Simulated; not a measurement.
# CsCl, PBE: a self-consistent calculation at fixed positions

Program: an electronic-structure code (development build), plane waves with its own PAW datasets. The system is an isolated atom, molecule or cluster in a periodic box.

## Input

Lengths are in Å, energies in eV and positions fractional. Keys for the starting density, mixing and convergence are left out.

```yaml
crystal:
  lattice:
    - [9.840749, 0.0, 0.0]
    - [0.0, 8.572883, 0.0]
    - [0.0, 0.0, 12.751363]
  atoms:
    - { symbol: Cs, position: [0.092458, 0.658545, 0.46207] }
    - { symbol: Cl, position: [0.103832, 0.743781, 0.808219] }
kpoints:
  mp_grid: { grid: [1, 1, 1], shift: [0.0, 0.0, 0.0] }
magnetization:
  spin_polarized: false
scf:
  occupations: { method: fermi_dirac }
  lower_state_search: "off"
hamiltonian:
  pseudopotentials: { kind: paw }
  xc: pbe
basis:
  ecutwfc: 420
```

## Result

- Free energy: -6751.2875 eV per cell, -3375.6438 eV per atom (its zero depends on the PAW datasets)
- Energy extrapolated to zero smearing: -6751.2692 eV per cell
- Valence electrons: 16
- k-points at the start of the run: 1
- Spin: not polarised

Electrons near each atom are the smooth valence density's integral over a sphere (radii in Å: Cs 1.40, Cl 1.28). The spheres may overlap, only waves up to 11 Å⁻¹ are summed, and the values aren't ionic charges.

| Atom | Electrons |
|---|---|
| Cs 1 | 6.65 |
| Cl 2 | 6.11 |

Long-wave Fourier components of the smooth valence density, as its integral over the cell times exp(-iG·r), in electrons:

| h k l | d, Å | Re | Im |
|---|---|---|---|
| 0 0 1 | 12.751 | -4.85 | 5.19 |
| 1 0 0 | 9.841 | 12.0 | -8.46 |
| 0 1 0 | 8.573 | -4.20 | 13.1 |
| 1 0 1 | 7.791 | -0.79 | 6.01 |
| 1 0 -1 | 7.791 | -6.79 | -1.45 |
| 0 1 1 | 7.114 | -1.42 | -2.58 |
| 0 1 -1 | 7.114 | 8.43 | -3.84 |
| 1 1 0 | 6.464 | 3.77 | 11.9 |
| 1 -1 0 | 6.464 | -10.2 | -7.66 |
| 0 0 2 | 6.376 | 0.91 | 7.26 |
| 1 1 1 | 5.766 | -2.05 | -0.95 |
| 1 1 -1 | 5.766 | 4.48 | -7.61 |
| 1 -1 1 | 5.766 | 8.03 | -1.57 |
| 1 -1 -1 | 5.766 | 0.28 | 3.11 |

This state isn't known to be the ground state.
